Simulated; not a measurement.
# CsCl, a composed functional: a self-consistent calculation at fixed positions

Program: an electronic-structure code (development build), plane waves with its own PAW datasets. The cell is a known structure type with other elements put in, then strained and with its atoms displaced. It was generated, and needn't be a real material.

## Input

Lengths are in Å, energies in eV and positions fractional. Keys for the starting density, mixing and convergence are left out.

```yaml
crystal:
  lattice:
    - [4.269999, 0.015454, -0.089832]
    - [0.015454, 4.246327, 0.016206]
    - [-0.089832, 0.016206, 4.099725]
  atoms:
    - { symbol: Cs, position: [0.075189, 0.001262, 0.014402] }
    - { symbol: Cl, position: [0.442866, 0.53643, 0.500814] }
kpoints:
  mp_grid: { grid: [4, 4, 5], shift: [0.0, 0.0, 0.0] }
magnetization:
  spin_polarized: false
scf:
  occupations: { method: tetrahedron }
  lower_state_search: "off"
hamiltonian:
  pseudopotentials: { kind: paw }
  xc: { exchange: { rpw86: 0.34, b88: 0.66 }, correlation: pbe }
basis:
  ecutwfc: 420
```

## Result

- Free energy: -6795.7391 eV per cell, -3397.8696 eV per atom (its zero depends on the PAW datasets)
- Valence electrons: 16
- k-points at the start of the run: 42
- Spin: not polarised

Electrons near each atom are the smooth valence density's integral over a sphere (radii in Å: Cs 1.40, Cl 1.28). The spheres may overlap, only waves up to 11 Å⁻¹ are summed, and the values aren't ionic charges.

| Atom | Electrons |
|---|---|
| Cs 1 | 6.70 |
| Cl 2 | 6.22 |

Long-wave Fourier components of the smooth valence density, as its integral over the cell times exp(-iG·r), in electrons:

| h k l | d, Å | Re | Im |
|---|---|---|---|
| 1 0 0 | 4.267 | -0.36 | -4.11 |
| 0 1 0 | 4.246 | -0.04 | 1.13 |
| 0 0 1 | 4.097 | -0.24 | -0.40 |
| 1 1 0 | 3.021 | 6.27 | -0.93 |
| 1 0 -1 | 3.021 | 6.19 | 0.16 |
| 1 -1 0 | 2.998 | 5.64 | 0.65 |
| 0 1 1 | 2.960 | 6.30 | -1.10 |
| 0 1 -1 | 2.937 | 6.22 | -0.54 |
| 1 0 1 | 2.894 | 5.51 | -0.29 |
| 1 -1 -1 | 2.462 | -0.34 | -2.02 |
| 1 1 -1 | 2.461 | -0.76 | -1.01 |
| 1 1 1 | 2.403 | -0.90 | -1.18 |
| 1 -1 1 | 2.379 | -0.50 | -2.09 |
| 2 0 0 | 2.134 | 1.82 | 0.37 |

This state isn't known to be the ground state.
